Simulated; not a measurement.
# NiCl2O2H4, PBE +U: a self-consistent calculation at fixed positions

Program: an electronic-structure code (development build), plane waves with its own PAW datasets. The cell is a known structure type with other elements put in, at an estimated volume. It was generated, and needn't be a real material.

## Input

Lengths are in Å, energies in eV and positions fractional. Keys for the starting density, mixing and convergence are left out.

```yaml
crystal:
  lattice:
    - [3.6563091, 4.29646032, 0.0]
    - [3.6563091, -4.29646032, 0.0]
    - [0.47292046, 0.0, -3.55380638]
  atoms:
    - { symbol: Ni, position: [0.0, 0.0, 0.0] }
    - { symbol: Cl, position: [0.2373, 0.2373, 0.4418] }
    - { symbol: Cl, position: [0.7627, 0.7627, 0.5582] }
    - { symbol: O, position: [0.2378, 0.7622, 0.0] }
    - { symbol: O, position: [0.7622, 0.2378, 0.0] }
    - { symbol: H, position: [0.376155, 0.759709, 0.818848] }
    - { symbol: H, position: [0.240291, 0.623845, 0.181152] }
    - { symbol: H, position: [0.623845, 0.240291, 0.181152] }
    - { symbol: H, position: [0.759709, 0.376155, 0.818848] }
kpoints:
  mp_grid: { grid: [3, 3, 5], shift: [0.0, 0.0, 0.0] }
magnetization:
  spin_polarized: true
scf:
  occupations: { method: fermi_dirac, width: 0.0723 }
hamiltonian:
  pseudopotentials: { kind: paw }
  xc: pbe
  hubbard:
    projectors: all-electron-ortho-atomic
    sites: [{ species: Ni, l: d, u: 6.57, j: 0.45 }]
    double_counting: amf
basis:
  ecutwfc: 420
```

## Result

- Free energy: -9202.9398 eV per cell, -1022.5489 eV per atom (its zero depends on the PAW datasets)
- Energy extrapolated to zero smearing: -9202.9398 eV per cell
- Valence electrons: 48
- k-points at the start of the run: 16
- Spin: collinear, with every site's spin moment under 0.01 μB

Electrons near each atom are the smooth valence density's integral over a sphere (radii in Å: Ni 1.38, Cl 1.28, O 0.95, H 0.66). The spheres may overlap, only waves up to 11 Å⁻¹ are summed, and the values aren't ionic charges.

| Atom | Electrons |
|---|---|
| Ni 1 | 17.13 |
| Cl 2 | 6.26 |
| Cl 3 | 6.26 |
| O 4 | 6.02 |
| O 5 | 6.02 |
| H 6 | 1.02 |
| H 7 | 1.02 |
| H 8 | 1.02 |
| H 9 | 1.02 |

Eigenvalues of the Hubbard occupation matrices (spin up; spin down):

- Ni 1 3d: 0.09 1.00 1.00 1.00 1.00; 0.09 1.00 1.00 1.00 1.00

Long-wave Fourier components of the smooth valence density, as its integral over the cell times exp(-iG·r), in electrons:

| h k l | d, Å | Re | Im |
|---|---|---|---|
| 0 1 0 | 5.541 | 16.9 | 0.00 |
| 1 0 0 | 5.541 | 16.9 | 0.00 |
| 1 -1 0 | 4.296 | 12.9 | 0.00 |
| 1 1 0 | 3.624 | 17.1 | 0.00 |
| 0 0 1 | 3.554 | 17.1 | 0.00 |
| 0 1 1 | 3.139 | 10.5 | 0.00 |
| 1 0 1 | 3.139 | 10.5 | 0.00 |
| 0 1 -1 | 2.863 | 15.6 | 0.00 |
| 1 0 -1 | 2.863 | 15.6 | 0.00 |
| 0 2 0 | 2.770 | -2.63 | 0.00 |
| 2 0 0 | 2.770 | -2.63 | 0.00 |
| 1 -1 1 | 2.738 | -1.97 | 0.00 |
| 1 -1 -1 | 2.738 | -1.97 | 0.00 |
| 1 1 1 | 2.723 | 27.9 | 0.00 |

This state isn't known to be the ground state.
